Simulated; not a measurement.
# BeH2, r2SCAN: a self-consistent calculation at fixed positions

Program: an electronic-structure code (development build), plane waves with its own PAW datasets. The cell is a known structure type with other elements put in, at an estimated volume. It was generated, and needn't be a real material.

## Input

Lengths are in Å, energies in eV and positions fractional. Keys for the starting density, mixing and convergence are left out.

```yaml
crystal:
  lattice:
    - [0.0, 2.036448, 2.036448]
    - [2.036448, 0.0, 2.036448]
    - [2.036448, 2.036448, 0.0]
  atoms:
    - { symbol: Be, position: [0.0, 0.0, 0.0] }
    - { symbol: H, position: [0.25, 0.25, 0.25] }
    - { symbol: H, position: [0.75, 0.75, 0.75] }
kpoints:
  mp_grid: { grid: [8, 8, 8], shift: [0.0, 0.0, 0.0] }
magnetization:
  spin_polarized: false
scf:
  occupations: { method: fermi_dirac, width: 0.1019 }
  lower_state_search: "off"
hamiltonian:
  pseudopotentials: { kind: paw }
  xc: r2scan
basis:
  ecutwfc: 500
```

## Result

- Free energy: -123.8197 eV per cell, -41.2732 eV per atom (its zero depends on the PAW datasets)
- Energy extrapolated to zero smearing: -123.8113 eV per cell
- Valence electrons: 4
- k-points at the start of the run: 29
- Spin: not polarised

Electrons near each atom are the smooth valence density's integral over a sphere (radii in Å: Be 1.31, H 0.66). The spheres may overlap, only waves up to 11 Å⁻¹ are summed, and the values aren't ionic charges.

| Atom | Electrons |
|---|---|
| Be 1 | 1.90 |
| H 2 | 0.71 |
| H 3 | 0.71 |

Long-wave Fourier components of the smooth valence density, as its integral over the cell times exp(-iG·r), in electrons:

| h k l | d, Å | Re | Im |
|---|---|---|---|
| 0 0 1 | 2.352 | 0.14 | 0.00 |
| 0 1 0 | 2.352 | 0.14 | 0.00 |
| 1 0 0 | 2.352 | 0.14 | 0.00 |
| 1 1 1 | 2.352 | 0.14 | 0.00 |
| 0 1 1 | 2.036 | -0.97 | 0.00 |
| 1 0 1 | 2.036 | -0.97 | 0.00 |
| 1 1 0 | 2.036 | -0.97 | 0.00 |
| 0 1 -1 | 1.440 | 0.44 | 0.00 |
| 1 0 -1 | 1.440 | 0.44 | 0.00 |
| 1 1 2 | 1.440 | 0.44 | 0.00 |
| 1 2 1 | 1.440 | 0.44 | 0.00 |
| 1 -1 0 | 1.440 | 0.44 | 0.00 |
| 2 1 1 | 1.440 | 0.44 | 0.00 |
| 0 1 2 | 1.228 | -0.04 | 0.00 |

This state isn't known to be the ground state.
